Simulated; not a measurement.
# In4O8Cd2, r2SCAN: a self-consistent calculation at fixed positions

Program: an electronic-structure code (development build), plane waves with its own PAW datasets. The cell is strained, with displaced atoms. It was generated, and needn't be a real material.

## Input

Lengths are in Å, energies in eV and positions fractional. Keys for the starting density, mixing and convergence are left out.

```yaml
crystal:
  lattice:
    - [-0.040158, 4.585353, 4.62885]
    - [4.588497, -0.047652, 4.636344]
    - [4.530383, 4.534733, 0.010462]
  atoms:
    - { symbol: In, position: [0.602967, 0.597363, 0.700433] }
    - { symbol: In, position: [0.132233, 0.57454, 0.624779] }
    - { symbol: In, position: [0.699093, 0.638846, 0.097141] }
    - { symbol: In, position: [0.615537, 0.098982, 0.64782] }
    - { symbol: O, position: [0.853594, 0.826777, 0.925452] }
    - { symbol: O, position: [0.851925, 0.416254, 0.390333] }
    - { symbol: O, position: [0.886172, 0.871409, 0.368156] }
    - { symbol: O, position: [0.389954, 0.801653, 0.376763] }
    - { symbol: O, position: [0.387485, 0.886633, 0.852361] }
    - { symbol: O, position: [0.376761, 0.397508, 0.353944] }
    - { symbol: O, position: [0.869838, 0.369406, 0.852286] }
    - { symbol: O, position: [0.424389, 0.35862, 0.860219] }
    - { symbol: Cd, position: [0.034333, 0.036157, 0.979061] }
    - { symbol: Cd, position: [0.266814, 0.206579, 0.237968] }
kpoints:
  mp_grid: { grid: [4, 4, 4], shift: [0.0, 0.5, 0.0] }
magnetization:
  spin_polarized: false
scf:
  occupations: { method: fermi_dirac, width: 0.0952 }
  lower_state_search: "off"
hamiltonian:
  pseudopotentials: { kind: paw }
  xc: r2scan
basis:
  ecutwfc: 500
```

## Result

- Free energy: -43525.4710 eV per cell, -3108.9622 eV per atom (its zero depends on the PAW datasets)
- Energy extrapolated to zero smearing: -43525.4702 eV per cell
- Valence electrons: 140
- k-points at the start of the run: 32
- Spin: not polarised

Electrons near each atom are the smooth valence density's integral over a sphere (radii in Å: In 1.40, O 0.95, Cd 1.40). The spheres may overlap, only waves up to 11 Å⁻¹ are summed, and the values aren't ionic charges.

| Atom | Electrons |
|---|---|
| In 1 | 11.83 |
| In 2 | 11.46 |
| In 3 | 12.79 |
| In 4 | 11.44 |
| O 5 | 6.00 |
| O 6 | 5.64 |
| O 7 | 5.60 |
| O 8 | 5.66 |
| O 9 | 5.82 |
| O 10 | 5.62 |
| O 11 | 5.87 |
| O 12 | 5.78 |
| Cd 13 | 19.47 |
| Cd 14 | 18.86 |

Long-wave Fourier components of the smooth valence density, as its integral over the cell times exp(-iG·r), in electrons:

| h k l | d, Å | Re | Im |
|---|---|---|---|
| 0 1 0 | 5.352 | 1.14 | -4.41 |
| 1 0 0 | 5.340 | -0.14 | -2.34 |
| 1 1 1 | 5.277 | -0.33 | -3.78 |
| 0 0 1 | 5.261 | 9.60 | 4.24 |
| 1 1 0 | 4.627 | -7.53 | -8.70 |
| 1 0 1 | 4.583 | -1.66 | -0.81 |
| 0 1 1 | 4.579 | 6.39 | -5.84 |
| 1 -1 0 | 3.275 | 27.9 | -6.54 |
| 1 2 1 | 3.261 | 24.1 | -9.80 |
| 2 1 1 | 3.257 | 23.1 | -11.9 |
| 0 1 -1 | 3.255 | 25.1 | 2.89 |
| 1 0 -1 | 3.248 | 27.3 | 6.80 |
| 1 1 2 | 3.205 | 27.7 | 12.5 |
| 1 2 0 | 2.793 | 14.0 | 10.3 |

This state isn't known to be the ground state.
